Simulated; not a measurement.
# Mn4Ge4Er4, r2SCAN: a self-consistent calculation at fixed positions

Program: an electronic-structure code (development build), plane waves with its own PAW datasets. The cell is disordered. It was generated, and needn't be a real material.

## Input

Lengths are in Å, energies in eV and positions fractional. Keys for the starting density, mixing and convergence are left out.

```yaml
crystal:
  lattice:
    - [7.002815, 0.686852, 0.084175]
    - [0.375706, 5.641851, -0.230311]
    - [0.947883, -0.233425, 6.389964]
  atoms:
    - { symbol: Mn, position: [0.005996, 0.955284, 0.298773] }
    - { symbol: Mn, position: [0.651088, 0.366812, 0.066066] }
    - { symbol: Mn, position: [0.421332, 0.767601, 0.074065] }
    - { symbol: Mn, position: [0.795984, 0.62372, 0.324019] }
    - { symbol: Ge, position: [0.161535, 0.949614, 0.70567] }
    - { symbol: Ge, position: [0.516048, 0.083751, 0.300548] }
    - { symbol: Ge, position: [0.790531, 0.953109, 0.912367] }
    - { symbol: Ge, position: [0.242688, 0.181259, 0.123401] }
    - { symbol: Er, position: [0.461473, 0.193266, 0.731912] }
    - { symbol: Er, position: [0.09296, 0.585799, 0.951926] }
    - { symbol: Er, position: [0.878556, 0.319438, 0.645117] }
    - { symbol: Er, position: [0.246338, 0.539198, 0.431566] }
kpoints:
  mp_grid: { grid: [3, 3, 3], shift: [0.5, 0.0, 0.5] }
magnetization:
  spin_polarized: false
scf:
  occupations: { method: fermi_dirac, width: 0.01 }
  lower_state_search: standard
hamiltonian:
  pseudopotentials: { kind: paw }
  xc: r2scan
basis:
  ecutwfc: 500
```

## Result

- Free energy: -81203.7054 eV per cell, -6766.9755 eV per atom (its zero depends on the PAW datasets)
- Energy extrapolated to zero smearing: -81203.6898 eV per cell
- Valence electrons: 204
- k-points at the start of the run: 14
- Spin: not polarised

Electrons near each atom are the smooth valence density's integral over a sphere (radii in Å: Mn 1.40, Ge 1.40, Er 1.40). The spheres may overlap, only waves up to 11 Å⁻¹ are summed, and the values aren't ionic charges.

| Atom | Electrons |
|---|---|
| Mn 1 | 14.29 |
| Mn 2 | 14.50 |
| Mn 3 | 14.40 |
| Mn 4 | 14.17 |
| Ge 5 | 13.07 |
| Ge 6 | 13.14 |
| Ge 7 | 12.98 |
| Ge 8 | 13.31 |
| Er 9 | 20.18 |
| Er 10 | 20.22 |
| Er 11 | 20.15 |
| Er 12 | 20.13 |

Long-wave Fourier components of the smooth valence density, as its integral over the cell times exp(-iG·r), in electrons:

| h k l | d, Å | Re | Im |
|---|---|---|---|
| 1 0 0 | 6.845 | 7.53 | -14.6 |
| 0 0 1 | 6.359 | 13.7 | -6.44 |
| 0 1 0 | 5.559 | -0.94 | -14.2 |
| 1 0 1 | 5.105 | -11.4 | 10.6 |
| 1 1 0 | 4.742 | -0.99 | 21.1 |
| 0 1 -1 | 4.395 | -17.6 | 4.46 |
| 1 0 -1 | 4.312 | -7.56 | -5.74 |
| 0 1 1 | 4.003 | 27.5 | 15.3 |
| 1 -1 0 | 3.986 | -22.9 | -20.1 |
| 1 1 1 | 3.869 | -6.41 | 9.96 |
| 1 1 -1 | 3.737 | -0.29 | -1.88 |
| 1 -1 1 | 3.660 | 1.22 | -22.8 |
| 2 0 0 | 3.422 | -4.47 | 4.52 |
| 2 0 1 | 3.249 | -3.31 | -12.8 |

This state isn't known to be the ground state.
